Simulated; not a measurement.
# Ta5As4, PBEsol with spin-orbit coupling: a self-consistent calculation at fixed positions

Program: an electronic-structure code (development build), plane waves with its own PAW datasets. The cell is strained, with displaced atoms. It was generated, and needn't be a real material.

## Input

Lengths are in Å, energies in eV and positions fractional. Keys for the starting density, mixing and convergence are left out.

```yaml
crystal:
  lattice:
    - [0.017686, 0.023977, 3.432589]
    - [4.933028, -4.87469, 1.707308]
    - [4.909328, 4.868675, -1.656783]
  atoms:
    - { symbol: Ta, position: [0.991403, 0.007862, 0.013967] }
    - { symbol: As, position: [0.279489, 0.775176, 0.335379] }
    - { symbol: As, position: [0.061039, 0.665229, 0.776283] }
    - { symbol: As, position: [0.732382, 0.232837, 0.677344] }
    - { symbol: As, position: [0.913271, 0.324211, 0.225818] }
    - { symbol: Ta, position: [0.380218, 0.926963, 0.681352] }
    - { symbol: Ta, position: [0.306987, 0.327568, 0.937898] }
    - { symbol: Ta, position: [0.661271, 0.064453, 0.330983] }
    - { symbol: Ta, position: [0.681219, 0.654308, 0.072522] }
kpoints:
  mp_grid: { grid: [6, 3, 3], shift: [0.0, 0.0, 0.5] }
magnetization:
  noncollinear: true
  spin_orbit: true
scf:
  occupations: { method: cold, width: 0.0288 }
hamiltonian:
  pseudopotentials: { kind: paw_fr }
  xc: pbesol
basis:
  ecutwfc: 420
```

## Result

- Free energy: -68400.0595 eV per cell, -7600.0066 eV per atom (its zero depends on the PAW datasets)
- Energy extrapolated to zero smearing: -68400.0593 eV per cell
- Valence electrons: 125
- k-points at the start of the run: 28
- Spin: spinor wavefunctions, with every site's spin moment under 0.01 μB

Electrons near each atom are the smooth valence density's integral over a sphere (radii in Å: Ta 1.40, As 1.40). The spheres may overlap, only waves up to 11 Å⁻¹ are summed, and the values aren't ionic charges.

| Atom | Electrons |
|---|---|
| Ta 1 | 11.48 |
| As 2 | 14.44 |
| As 3 | 14.43 |
| As 4 | 14.38 |
| As 5 | 14.59 |
| Ta 6 | 11.32 |
| Ta 7 | 11.49 |
| Ta 8 | 11.45 |
| Ta 9 | 11.35 |

Long-wave Fourier components of the smooth valence density, as its integral over the cell times exp(-iG·r), in electrons:

| h k l | d, Å | Re | Im |
|---|---|---|---|
| 0 1 0 | 6.937 | 10.5 | -1.21 |
| 0 0 1 | 6.928 | 12.8 | -0.78 |
| 0 1 1 | 4.921 | -11.4 | -3.23 |
| 0 1 -1 | 4.883 | -10.6 | -0.68 |
| 0 2 0 | 3.469 | -22.3 | -0.75 |
| 0 0 2 | 3.464 | -23.9 | -0.07 |
| 1 0 0 | 3.252 | 8.28 | 3.04 |
| 1 1 0 | 3.251 | 14.7 | -1.71 |
| 1 0 -1 | 3.231 | 4.32 | 0.28 |
| 1 1 -1 | 3.224 | 9.51 | 3.62 |
| 0 2 1 | 3.111 | 12.2 | -2.80 |
| 0 1 2 | 3.109 | -6.72 | 0.58 |
| 0 2 -1 | 3.092 | -2.78 | -1.08 |
| 0 1 -2 | 3.090 | 12.1 | -0.48 |

This state isn't known to be the ground state.
